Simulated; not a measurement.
# Cl, ωPBEh: a self-consistent calculation at fixed positions

Program: an electronic-structure code (development build), plane waves with its own PAW datasets. The system is an isolated atom, molecule or cluster in a periodic box.

## Input

Lengths are in Å, energies in eV and positions fractional. Keys for the starting density, mixing and convergence are left out.

```yaml
crystal:
  lattice:
    - [8.474483, 0.0, 0.0]
    - [0.0, 8.474483, 0.0]
    - [0.0, 0.0, 8.474483]
  atoms:
    - { symbol: Cl, position: [0.5, 0.5, 0.5], spin: 1.0 }
kpoints:
  mp_grid: { grid: [1, 1, 1], shift: [0, 0, 0] }
magnetization:
  spin_polarized: true
scf:
  occupations: { method: fermi_dirac }
hamiltonian:
  pseudopotentials: { kind: paw }
  xc: wpbeh
basis:
  ecutwfc: 420
```

## Result

- Free energy: -1079.5022 eV per cell, -1079.5022 eV per atom (its zero depends on the PAW datasets)
- Energy extrapolated to zero smearing: -1079.5021 eV per cell
- Valence electrons: 7
- k-points at the start of the run: 1
- Spin: collinear
- Total spin moment of the cell: about 1.0 μB

Electrons near each atom are the smooth valence density's integral over a sphere (radii in Å: Cl 1.28). The spheres may overlap, only waves up to 11 Å⁻¹ are summed, and the values aren't ionic charges. The spin moments are the program's own, from other spheres that don't overlap.

| Atom | Electrons | Spin moment, μB |
|---|---|---|
| Cl 1 | 5.83 | 1.00 |

Long-wave Fourier components of the smooth valence density, as its integral over the cell times exp(-iG·r), in electrons:

| h k l | d, Å | Re | Im |
|---|---|---|---|
| 0 0 1 | 8.475 | -6.37 | 0.00 |
| 0 1 0 | 8.475 | -6.37 | 0.00 |
| 1 0 0 | 8.475 | -6.37 | 0.00 |
| 0 1 1 | 5.992 | 5.74 | 0.00 |
| 0 1 -1 | 5.992 | 5.88 | 0.00 |
| 1 0 1 | 5.992 | 5.87 | 0.00 |
| 1 0 -1 | 5.992 | 5.74 | 0.00 |
| 1 1 0 | 5.992 | 5.74 | 0.00 |
| 1 -1 0 | 5.992 | 5.87 | 0.00 |
| 1 1 1 | 4.893 | -5.24 | 0.00 |
| 1 1 -1 | 4.893 | -5.24 | 0.00 |
| 1 -1 1 | 4.893 | -5.48 | 0.00 |
| 1 -1 -1 | 4.893 | -5.24 | 0.00 |
| 0 0 2 | 4.237 | 4.84 | 0.00 |

This state isn't known to be the ground state.
